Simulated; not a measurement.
# Sc2Ce2Si2, a composed functional: a self-consistent calculation at fixed positions

Program: an electronic-structure code (development build), plane waves with its own PAW datasets. The cell is strained, with displaced atoms. It was generated, and needn't be a real material.

## Input

Lengths are in Å, energies in eV and positions fractional. Keys for the starting density, mixing and convergence are left out.

```yaml
crystal:
  lattice:
    - [-0.052667, 4.295411, 0.019067]
    - [4.225403, -0.052667, 0.046222]
    - [2.001457, 2.086344, -7.930415]
  atoms:
    - { symbol: Sc, position: [0.465195, 0.986763, 0.009038] }
    - { symbol: Sc, position: [0.032167, 0.536518, 0.988766] }
    - { symbol: Ce, position: [0.343421, 0.314677, 0.363973] }
    - { symbol: Ce, position: [0.66671, 0.680162, 0.64079] }
    - { symbol: Si, position: [0.141011, 0.117079, 0.747391] }
    - { symbol: Si, position: [0.884914, 0.882249, 0.246282] }
kpoints:
  mp_grid: { grid: [4, 5, 3], shift: [0.5, 0.0, 0.0] }
magnetization:
  spin_polarized: false
scf:
  occupations: { method: fermi_dirac, width: 0.0146 }
  lower_state_search: "off"
hamiltonian:
  pseudopotentials: { kind: paw }
  xc: { exchange: { b88: 0.33, pbe: 0.67 }, correlation: pbe }
basis:
  ecutwfc: 420
```

## Result

- Free energy: -18718.9897 eV per cell, -3119.8316 eV per atom (its zero depends on the PAW datasets)
- Energy extrapolated to zero smearing: -18718.9831 eV per cell
- Valence electrons: 54
- k-points at the start of the run: 30
- Spin: not polarised

Electrons near each atom are the smooth valence density's integral over a sphere (radii in Å: Sc 1.40, Ce 1.40, Si 1.40). The spheres may overlap, only waves up to 11 Å⁻¹ are summed, and the values aren't ionic charges.

| Atom | Electrons |
|---|---|
| Sc 1 | 9.60 |
| Sc 2 | 9.61 |
| Ce 3 | 9.31 |
| Ce 4 | 9.32 |
| Si 5 | 3.33 |
| Si 6 | 3.31 |

Long-wave Fourier components of the smooth valence density, as its integral over the cell times exp(-iG·r), in electrons:

| h k l | d, Å | Re | Im |
|---|---|---|---|
| 0 0 1 | 7.961 | 6.69 | 0.34 |
| 1 0 0 | 4.156 | -4.42 | -3.38 |
| 1 0 1 | 4.136 | -1.20 | -2.35 |
| 0 1 0 | 4.105 | -2.39 | 2.40 |
| 0 1 1 | 4.061 | -3.07 | 1.54 |
| 0 0 2 | 3.981 | 9.03 | 0.11 |
| 1 0 -1 | 3.354 | 8.51 | -3.70 |
| 0 1 -1 | 3.341 | 8.56 | 3.39 |
| 1 0 2 | 3.323 | 7.83 | -1.67 |
| 0 1 2 | 3.270 | 7.98 | 0.15 |
| 1 -1 0 | 3.049 | -1.17 | -1.69 |
| 1 1 1 | 2.974 | -0.87 | 0.28 |
| 1 -1 1 | 2.856 | -17.9 | -0.73 |
| 1 -1 -1 | 2.839 | -16.3 | -0.76 |

This state isn't known to be the ground state.
